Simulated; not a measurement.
# Mn8Hg7, PBE: a self-consistent calculation at fixed positions

Program: an electronic-structure code (development build), plane waves with its own PAW datasets. The cell is a crystal's, with a point defect. It was generated, and needn't be a real material.

## Input

Lengths are in Å, energies in eV and positions fractional. Keys for the starting density, mixing and convergence are left out.

```yaml
crystal:
  lattice:
    - [6.863771, -0.072459, 0.015053]
    - [-0.064933, 6.54212, 3.34683]
    - [0.015053, 0.05847, 6.576721]
  atoms:
    - { symbol: Mn, position: [0.195367, 0.224436, 0.115841] }
    - { symbol: Mn, position: [0.27711, 0.268255, 0.560021] }
    - { symbol: Mn, position: [0.256822, 0.774732, 0.333121] }
    - { symbol: Mn, position: [0.275724, 0.792825, 0.850447] }
    - { symbol: Mn, position: [0.791975, 0.279706, 0.096473] }
    - { symbol: Mn, position: [0.753807, 0.232799, 0.597272] }
    - { symbol: Mn, position: [0.78156, 0.717637, 0.403932] }
    - { symbol: Mn, position: [0.739961, 0.782792, 0.877116] }
    - { symbol: Hg, position: [0.984068, 0.010216, 0.955625] }
    - { symbol: Hg, position: [0.014318, 0.499057, 0.23381] }
    - { symbol: Hg, position: [0.037611, 0.508383, 0.758035] }
    - { symbol: Hg, position: [0.519002, 0.976803, 0.012595] }
    - { symbol: Hg, position: [0.532124, 0.023438, 0.487805] }
    - { symbol: Hg, position: [0.493011, 0.521406, 0.244761] }
    - { symbol: Hg, position: [0.522336, 0.507986, 0.744274] }
kpoints:
  mp_grid: { grid: [3, 3, 3], shift: [0.5, 0.5, 0.5] }
magnetization:
  spin_polarized: false
scf:
  occupations: { method: fermi_dirac }
  lower_state_search: "off"
hamiltonian:
  pseudopotentials: { kind: paw }
  xc: pbe
basis:
  ecutwfc: 420
```

## Result

- Free energy: -127864.5591 eV per cell, -8524.3039 eV per atom (its zero depends on the PAW datasets)
- Energy extrapolated to zero smearing: -127863.7914 eV per cell
- Valence electrons: 260
- k-points at the start of the run: 14
- Spin: not polarised

Electrons near each atom are the smooth valence density's integral over a sphere (radii in Å: Mn 1.40, Hg 1.40). The spheres may overlap, only waves up to 11 Å⁻¹ are summed, and the values aren't ionic charges.

| Atom | Electrons |
|---|---|
| Mn 1 | 14.11 |
| Mn 2 | 14.12 |
| Mn 3 | 14.08 |
| Mn 4 | 14.08 |
| Mn 5 | 14.12 |
| Mn 6 | 14.16 |
| Mn 7 | 14.03 |
| Mn 8 | 14.25 |
| Hg 9 | 18.71 |
| Hg 10 | 18.68 |
| Hg 11 | 18.68 |
| Hg 12 | 18.72 |
| Hg 13 | 18.70 |
| Hg 14 | 18.70 |
| Hg 15 | 18.58 |

Long-wave Fourier components of the smooth valence density, as its integral over the cell times exp(-iG·r), in electrons:

| h k l | d, Å | Re | Im |
|---|---|---|---|
| 1 0 0 | 6.862 | -12.7 | 3.89 |
| 0 1 0 | 6.511 | -12.7 | 2.31 |
| 0 1 1 | 5.913 | 15.5 | 13.1 |
| 0 0 1 | 5.828 | 16.7 | -0.83 |
| 1 -1 0 | 4.776 | -17.3 | 13.7 |
| 1 1 0 | 4.673 | -15.3 | -5.96 |
| 1 -1 -1 | 4.492 | 9.99 | 8.30 |
| 1 0 1 | 4.473 | 14.6 | -1.84 |
| 1 1 1 | 4.467 | 6.27 | -10.9 |
| 1 0 -1 | 4.412 | 28.2 | 1.74 |
| 0 2 1 | 3.653 | 11.9 | 20.8 |
| 0 1 -1 | 3.593 | 19.0 | -0.44 |
| 2 0 0 | 3.431 | 9.46 | -7.06 |
| 0 1 2 | 3.288 | 9.89 | -10.5 |

This state isn't known to be the ground state.
